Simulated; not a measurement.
# Pt2La2Sb4, PBE: a self-consistent calculation at fixed positions

Program: an electronic-structure code (development build), plane waves with its own PAW datasets. The cell is a known structure type with other elements put in, then strained and with its atoms displaced. It was generated, and needn't be a real material.

## Input

Lengths are in Å, energies in eV and positions fractional. Keys for the starting density, mixing and convergence are left out.

```yaml
crystal:
  lattice:
    - [4.371846, 0.012652, 0.013644]
    - [0.012652, 4.383801, 0.014181]
    - [0.033765, 0.035093, 10.835816]
  atoms:
    - { symbol: Pt, position: [0.742057, 0.253464, 0.977358] }
    - { symbol: Pt, position: [0.291509, 0.693852, 0.010358] }
    - { symbol: La, position: [0.260383, 0.105984, 0.746971] }
    - { symbol: La, position: [0.781972, 0.679717, 0.232779] }
    - { symbol: Sb, position: [0.223034, 0.202681, 0.343789] }
    - { symbol: Sb, position: [0.675348, 0.673228, 0.694258] }
    - { symbol: Sb, position: [0.737922, 0.101185, 0.482115] }
    - { symbol: Sb, position: [0.262812, 0.723336, 0.481047] }
kpoints:
  mp_grid: { grid: [4, 4, 2], shift: [0.5, 0.0, 0.5] }
magnetization:
  spin_polarized: false
scf:
  occupations: { method: fermi_dirac }
  lower_state_search: "off"
hamiltonian:
  pseudopotentials: { kind: paw }
  xc: pbe
basis:
  ecutwfc: 420
```

## Result

- Free energy: -63481.3814 eV per cell, -7935.1727 eV per atom (its zero depends on the PAW datasets)
- Energy extrapolated to zero smearing: -63481.2882 eV per cell
- Valence electrons: 118
- k-points at the start of the run: 16
- Spin: not polarised

Electrons near each atom are the smooth valence density's integral over a sphere (radii in Å: Pt 1.40, La 1.40, Sb 1.40). The spheres may overlap, only waves up to 11 Å⁻¹ are summed, and the values aren't ionic charges.

| Atom | Electrons |
|---|---|
| Pt 1 | 16.64 |
| Pt 2 | 16.66 |
| La 3 | 8.33 |
| La 4 | 8.23 |
| Sb 5 | 13.54 |
| Sb 6 | 13.35 |
| Sb 7 | 13.45 |
| Sb 8 | 13.48 |

Long-wave Fourier components of the smooth valence density, as its integral over the cell times exp(-iG·r), in electrons:

| h k l | d, Å | Re | Im |
|---|---|---|---|
| 0 0 1 | 10.835 | -5.83 | -0.32 |
| 0 0 2 | 5.418 | 24.5 | 9.47 |
| 0 1 0 | 4.384 | 2.48 | 4.73 |
| 1 0 0 | 4.372 | -8.49 | -0.68 |
| 0 1 1 | 4.073 | -17.7 | -2.50 |
| 1 0 1 | 4.063 | -10.8 | -3.86 |
| 0 1 -1 | 4.055 | -6.85 | -1.25 |
| 1 0 -1 | 4.045 | 7.52 | 11.1 |
| 0 0 3 | 3.612 | 22.4 | -11.7 |
| 0 1 2 | 3.419 | 21.3 | 6.71 |
| 1 0 2 | 3.413 | 7.52 | 1.39 |
| 0 1 -2 | 3.397 | -16.6 | -8.69 |
| 1 0 -2 | 3.392 | -13.4 | -6.81 |
| 1 1 0 | 3.104 | 15.9 | -5.84 |

This state isn't known to be the ground state.
